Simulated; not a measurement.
# O8W2K4, a composed functional: a self-consistent calculation at fixed positions

Program: an electronic-structure code (development build), plane waves with its own PAW datasets. The cell is a slab in vacuum. It was generated, and needn't be a real material.

## Input

Lengths are in Å, energies in eV and positions fractional. Keys for the starting density, mixing and convergence are left out.

```yaml
crystal:
  lattice:
    - [7.069211, 0.0, 0.0]
    - [-2.764388, -5.624902, 0.0]
    - [0.0, 0.0, 22.84884879]
  atoms:
    - { symbol: O, position: [0.926932, 0.541482, 0.58323299] }
    - { symbol: O, position: [0.451767, 0.801375, 0.50770455] }
    - { symbol: W, position: [0.689027, 0.420771, 0.62799001] }
    - { symbol: W, position: [0.703748, 0.925908, 0.46267932] }
    - { symbol: O, position: [0.43995, 0.292035, 0.59309199] }
    - { symbol: O, position: [0.952455, 0.060753, 0.50180731] }
    - { symbol: O, position: [0.17028, 0.406756, 0.37298576] }
    - { symbol: O, position: [0.687284, 0.159635, 0.41569625] }
    - { symbol: O, position: [0.681102, 0.67544, 0.41809831] }
    - { symbol: O, position: [0.172785, 0.923317, 0.37200999] }
    - { symbol: K, position: [0.012582, 0.080153, 0.62110582] }
    - { symbol: K, position: [0.376104, 0.262743, 0.47240421] }
    - { symbol: K, position: [0.34928, 0.751653, 0.62732855] }
    - { symbol: K, position: [0.030137, 0.591974, 0.46604039] }
kpoints:
  mp_grid: { grid: [3, 3, 1], shift: [0.0, 0.5, 0.0] }
magnetization:
  spin_polarized: false
scf:
  occupations: { method: fermi_dirac, width: 0.0211 }
  lower_state_search: "off"
hamiltonian:
  pseudopotentials: { kind: paw }
  xc: { exchange: rpbe, correlation: pbe }
efield:
  axis: 3
  dipole_correction: true
  amplitude: -0.116
basis:
  ecutwfc: 420
```

## Result

- Free energy: -31509.5567 eV per cell, -2250.6826 eV per atom (its zero depends on the PAW datasets)
- Energy extrapolated to zero smearing: -31509.5224 eV per cell
- Valence electrons: 112
- k-points at the start of the run: 5
- Spin: not polarised

Electrons near each atom are the smooth valence density's integral over a sphere (radii in Å: O 0.95, W 1.40, K 1.40). The spheres may overlap, only waves up to 11 Å⁻¹ are summed, and the values aren't ionic charges.

| Atom | Electrons |
|---|---|
| O 1 | 5.65 |
| O 2 | 5.64 |
| W 3 | 12.94 |
| W 4 | 13.46 |
| O 5 | 5.71 |
| O 6 | 5.72 |
| O 7 | 5.11 |
| O 8 | 5.58 |
| O 9 | 5.63 |
| O 10 | 5.11 |
| K 11 | 7.82 |
| K 12 | 7.83 |
| K 13 | 7.81 |
| K 14 | 7.83 |

Long-wave Fourier components of the smooth valence density, as its integral over the cell times exp(-iG·r), in electrons:

| h k l | d, Å | Re | Im |
|---|---|---|---|
| 0 0 1 | 22.849 | -93.7 | 7.66 |
| 0 0 2 | 11.424 | 49.7 | -6.94 |
| 0 0 3 | 7.616 | -4.40 | -3.68 |
| 1 0 0 | 6.344 | -2.15 | 9.83 |
| 1 0 1 | 6.113 | -1.58 | -12.8 |
| 1 0 -1 | 6.113 | 6.06 | -6.46 |
| 0 0 4 | 5.712 | -20.8 | 18.4 |
| 0 1 0 | 5.625 | 0.74 | -0.83 |
| 1 -1 0 | 5.614 | 0.87 | 0.16 |
| 1 0 2 | 5.546 | 0.12 | 11.9 |
| 1 0 -2 | 5.546 | -4.92 | 5.62 |
| 0 1 1 | 5.462 | 0.91 | -7.64 |
| 0 1 -1 | 5.462 | -6.13 | 7.03 |
| 1 -1 1 | 5.452 | 7.24 | -3.71 |

This state isn't known to be the ground state.
